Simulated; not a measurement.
# Pt2F8, PBEsol: a self-consistent calculation at fixed positions

Program: an electronic-structure code (development build), plane waves with its own PAW datasets. The cell matches entry 4030430 of the Crystallography Open Database, at 0.981 times its volume per atom.

## Input

Lengths are in Å, energies in eV and positions fractional. Keys for the starting density, mixing and convergence are left out.

```yaml
crystal:
  lattice:
    - [0.0, 4.611745, 2.837386]
    - [0.0, -4.611745, 2.837386]
    - [4.763748, 0.0, -2.837386]
  atoms:
    - { symbol: Pt, position: [0.0, 0.0, 0.0] }
    - { symbol: Pt, position: [0.75, 0.25, 0.5] }
    - { symbol: F, position: [0.2787, 0.0055, 0.3182] }
    - { symbol: F, position: [0.6873, 0.9605, 0.6818] }
    - { symbol: F, position: [0.7105, 0.9373, 0.1818] }
    - { symbol: F, position: [0.7555, 0.5287, 0.8182] }
    - { symbol: F, position: [0.7701, 0.4919, 0.326] }
    - { symbol: F, position: [0.1659, 0.4441, 0.674] }
    - { symbol: F, position: [0.1941, 0.4159, 0.174] }
    - { symbol: F, position: [0.2419, 0.0201, 0.826] }
kpoints:
  mp_grid: { grid: [4, 4, 4], shift: [0.0, 0.0, 0.5] }
magnetization:
  spin_polarized: false
scf:
  occupations: { method: methfessel_paxton, width: 0.0989 }
  lower_state_search: "off"
hamiltonian:
  pseudopotentials: { kind: paw }
  xc: pbesol
total_charge: -1
basis:
  ecutwfc: 420
```

## Result

- Free energy: -31153.5990 eV per cell, -3115.3599 eV per atom (its zero depends on the PAW datasets)
- Energy extrapolated to zero smearing: -31153.5972 eV per cell
- Valence electrons: 93
- k-points at the start of the run: 15
- Spin: not polarised

Electrons near each atom are the smooth valence density's integral over a sphere (radii in Å: Pt 1.40, F 0.96). The spheres may overlap, only waves up to 11 Å⁻¹ are summed, and the values aren't ionic charges.

| Atom | Electrons |
|---|---|
| Pt 1 | 17.99 |
| Pt 2 | 17.99 |
| F 3 | 6.74 |
| F 4 | 6.74 |
| F 5 | 6.74 |
| F 6 | 6.74 |
| F 7 | 6.79 |
| F 8 | 6.79 |
| F 9 | 6.79 |
| F 10 | 6.79 |

Long-wave Fourier components of the smooth valence density, as its integral over the cell times exp(-iG·r), in electrons:

| h k l | d, Å | Re | Im |
|---|---|---|---|
| 0 1 0 | 4.310 | 14.0 | -15.1 |
| 0 1 -1 | 4.310 | 15.1 | 14.0 |
| 1 0 0 | 4.310 | 15.1 | 14.0 |
| 1 0 -1 | 4.310 | 14.0 | -15.1 |
| 1 -1 1 | 3.313 | 26.2 | 0.00 |
| 1 -1 -1 | 3.313 | 26.2 | 0.00 |
| 0 1 1 | 2.654 | 9.29 | 9.39 |
| 0 1 -2 | 2.654 | 9.39 | -9.29 |
| 1 0 1 | 2.654 | 9.39 | -9.29 |
| 1 0 -2 | 2.654 | 9.29 | 9.39 |
| 1 -2 0 | 2.601 | 8.71 | -8.90 |
| 1 -2 1 | 2.601 | 8.90 | 8.71 |
| 2 -1 0 | 2.601 | 8.90 | -8.71 |
| 2 -1 -1 | 2.601 | 8.71 | 8.90 |

This state isn't known to be the ground state.
